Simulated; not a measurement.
# PtTi, r2SCAN: a self-consistent calculation at fixed positions

Program: an electronic-structure code (development build), plane waves with its own PAW datasets. The cell is strained, with displaced atoms. It was generated, and needn't be a real material.

## Input

Lengths are in Å, energies in eV and positions fractional. Keys for the starting density, mixing and convergence are left out.

```yaml
crystal:
  lattice:
    - [3.142436, 0.028082, -0.031962]
    - [0.028082, 3.234572, -0.019303]
    - [-0.031962, -0.019303, 3.283525]
  atoms:
    - { symbol: Pt, position: [0.040419, 0.928185, 0.027249] }
    - { symbol: Ti, position: [0.506768, 0.504686, 0.456348] }
kpoints:
  mp_grid: { grid: [6, 6, 6], shift: [0.5, 0.0, 0.0] }
magnetization:
  spin_polarized: false
scf:
  occupations: { method: fermi_dirac }
  lower_state_search: "off"
hamiltonian:
  pseudopotentials: { kind: paw }
  xc: r2scan
basis:
  ecutwfc: 500
```

## Result

- Free energy: -15042.6854 eV per cell, -7521.3427 eV per atom (its zero depends on the PAW datasets)
- Energy extrapolated to zero smearing: -15042.6356 eV per cell
- Valence electrons: 30
- k-points at the start of the run: 108
- Spin: not polarised

Electrons near each atom are the smooth valence density's integral over a sphere (radii in Å: Pt 1.40, Ti 1.40). The spheres may overlap, only waves up to 11 Å⁻¹ are summed, and the values aren't ionic charges.

| Atom | Electrons |
|---|---|
| Pt 1 | 17.14 |
| Ti 2 | 10.94 |

Long-wave Fourier components of the smooth valence density, as the integral over the cell of the density times exp(-iG·r), in electrons:

| h k l | d, Å | Re | Im |
|---|---|---|---|
| 0 0 1 | 3.283 | 4.14 | -4.17 |
| 0 1 0 | 3.234 | 2.79 | 5.37 |
| 1 0 0 | 3.142 | 3.50 | -2.57 |
| 0 1 -1 | 2.317 | 11.9 | 2.99 |
| 1 0 -1 | 2.292 | 13.2 | -2.40 |
| 0 1 1 | 2.291 | 13.0 | 3.54 |
| 1 1 0 | 2.273 | 13.2 | 1.13 |
| 1 0 1 | 2.248 | 12.3 | -1.91 |
| 1 -1 0 | 2.234 | 11.2 | -5.00 |
| 1 1 -1 | 1.889 | 1.07 | 3.56 |
| 1 -1 -1 | 1.852 | 0.52 | -1.54 |
| 1 1 1 | 1.850 | 1.18 | -0.73 |
| 1 -1 1 | 1.842 | -0.74 | -5.24 |
| 0 0 2 | 1.641 | 6.98 | 0.41 |

This state isn't known to be the ground state.
